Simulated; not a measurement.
# SrN2C, PBE: a self-consistent calculation at fixed positions

Program: an electronic-structure code (development build), plane waves with its own PAW datasets. The cell matches entry 2204347 of the Crystallography Open Database, at 1.036 times its volume per atom.

## Input

Lengths are in Å, energies in eV and positions fractional. Keys for the starting density, mixing and convergence are left out.

```yaml
crystal:
  lattice:
    - [2.010039, 3.481488, 0.0]
    - [-2.010039, 3.481488, 0.0]
    - [-2.010039, 1.160493, 5.068433]
  atoms:
    - { symbol: Sr, position: [0.5, 0.0, 0.5001] }
    - { symbol: "N", position: [0.082, 0.836, 0.246] }
    - { symbol: "N", position: [0.918, 0.164, 0.754] }
    - { symbol: C, position: [0.0, 0.0, 0.0] }
kpoints:
  mp_grid: { grid: [5, 6, 4], shift: [0.5, 0.0, 0.0] }
magnetization:
  spin_polarized: false
scf:
  occupations: { method: gaussian, width: 0.0149 }
  lower_state_search: "off"
hamiltonian:
  pseudopotentials: { kind: paw }
  xc: pbe
basis:
  ecutwfc: 420
```

## Result

- Free energy: -4566.5573 eV per cell, -1141.6393 eV per atom (its zero depends on the PAW datasets)
- Energy extrapolated to zero smearing: -4566.5573 eV per cell
- Valence electrons: 24
- k-points at the start of the run: 62
- Spin: not polarised

Electrons near each atom are the smooth valence density's integral over a sphere (radii in Å: Sr 1.40, N 1.02, C 1.06). The spheres may overlap, only waves up to 11 Å⁻¹ are summed, and the values aren't ionic charges.

| Atom | Electrons |
|---|---|
| Sr 1 | 8.04 |
| N 2 | 5.29 |
| N 3 | 5.29 |
| C 4 | 5.13 |

Long-wave Fourier components of the smooth valence density, as the integral over the cell of the density times exp(-iG·r), in electrons:

| h k l | d, Å | Re | Im |
|---|---|---|---|
| 0 0 1 | 5.068 | -3.91 | 0.00 |
| 0 1 1 | 3.394 | 3.79 | 0.00 |
| 1 0 0 | 3.394 | 3.79 | 0.00 |
| 1 1 0 | 3.394 | 3.79 | 0.00 |
| 0 1 0 | 3.165 | 11.0 | 0.00 |
| 1 0 -1 | 3.165 | 11.0 | 0.00 |
| 1 1 1 | 3.165 | 11.0 | 0.00 |
| 1 0 1 | 2.567 | 2.70 | 0.00 |
| 1 1 -1 | 2.567 | 2.70 | 0.00 |
| 0 1 2 | 2.567 | 2.70 | 0.00 |
| 0 0 2 | 2.534 | -0.53 | 0.00 |
| 0 1 -1 | 2.290 | -6.13 | 0.00 |
| 1 0 -2 | 2.290 | -6.13 | 0.00 |
| 1 1 2 | 2.290 | -6.13 | 0.00 |

This state isn't known to be the ground state.
